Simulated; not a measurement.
# Sn4Co2, a composed functional: a self-consistent calculation at fixed positions

Program: an electronic-structure code (development build), plane waves with its own PAW datasets. The cell is a known structure type with other elements put in, at an estimated volume. It was generated, and needn't be a real material.

## Input

Lengths are in Å, energies in eV and positions fractional. Keys for the starting density, mixing and convergence are left out.

```yaml
crystal:
  lattice:
    - [-3.158839, 3.158839, 2.814724]
    - [3.158839, -3.158839, 2.814724]
    - [3.158839, 3.158839, -2.814724]
  atoms:
    - { symbol: Sn, position: [0.665, 0.165, 0.83] }
    - { symbol: Sn, position: [0.165, 0.335, 0.5] }
    - { symbol: Sn, position: [0.335, 0.835, 0.17] }
    - { symbol: Sn, position: [0.835, 0.665, 0.5] }
    - { symbol: Co, position: [0.25, 0.25, 0.0] }
    - { symbol: Co, position: [0.75, 0.75, 0.0] }
kpoints:
  mp_grid: { grid: [4, 4, 4], shift: [0.0, 0.0, 0.0] }
magnetization:
  spin_polarized: false
scf:
  occupations: { method: gaussian, width: 0.0214 }
  lower_state_search: "off"
hamiltonian:
  pseudopotentials: { kind: paw }
  xc:
    exchange: { pbe: { weight: 1.0, kappa: 0.974, mu: 0.136 } }
    correlation: pbe
basis:
  ecutwfc: 420
```

## Result

- Free energy: -33999.9578 eV per cell, -5666.6596 eV per atom (its zero depends on the PAW datasets)
- Energy extrapolated to zero smearing: -33999.9563 eV per cell
- Valence electrons: 90
- k-points at the start of the run: 13
- Spin: not polarised

Electrons near each atom are the smooth valence density's integral over a sphere (radii in Å: Sn 1.40, Co 1.39). The spheres may overlap, only waves up to 11 Å⁻¹ are summed, and the values aren't ionic charges.

| Atom | Electrons |
|---|---|
| Sn 1 | 12.27 |
| Sn 2 | 12.27 |
| Sn 3 | 12.27 |
| Sn 4 | 12.27 |
| Co 5 | 16.68 |
| Co 6 | 16.68 |

Long-wave Fourier components of the smooth valence density, as its integral over the cell times exp(-iG·r), in electrons:

| h k l | d, Å | Re | Im |
|---|---|---|---|
| 0 0 1 | 4.467 | 18.4 | 0.00 |
| 1 -1 0 | 4.467 | 18.4 | 0.00 |
| 1 -1 1 | 3.159 | 9.60 | 0.00 |
| 1 -1 -1 | 3.159 | 9.60 | 0.00 |
| 1 1 -1 | 2.815 | 6.29 | 0.00 |
| 0 1 1 | 2.525 | 20.8 | 0.00 |
| 0 1 -2 | 2.525 | -20.8 | 0.00 |
| 1 0 1 | 2.525 | -20.8 | 0.00 |
| 1 0 -2 | 2.525 | 20.8 | 0.00 |
| 1 -2 0 | 2.525 | -20.8 | 0.00 |
| 1 -2 1 | 2.525 | 20.8 | 0.00 |
| 2 -1 0 | 2.525 | 20.8 | 0.00 |
| 2 -1 -1 | 2.525 | -20.8 | 0.00 |
| 0 2 -1 | 2.381 | -28.6 | 0.00 |

This state isn't known to be the ground state.
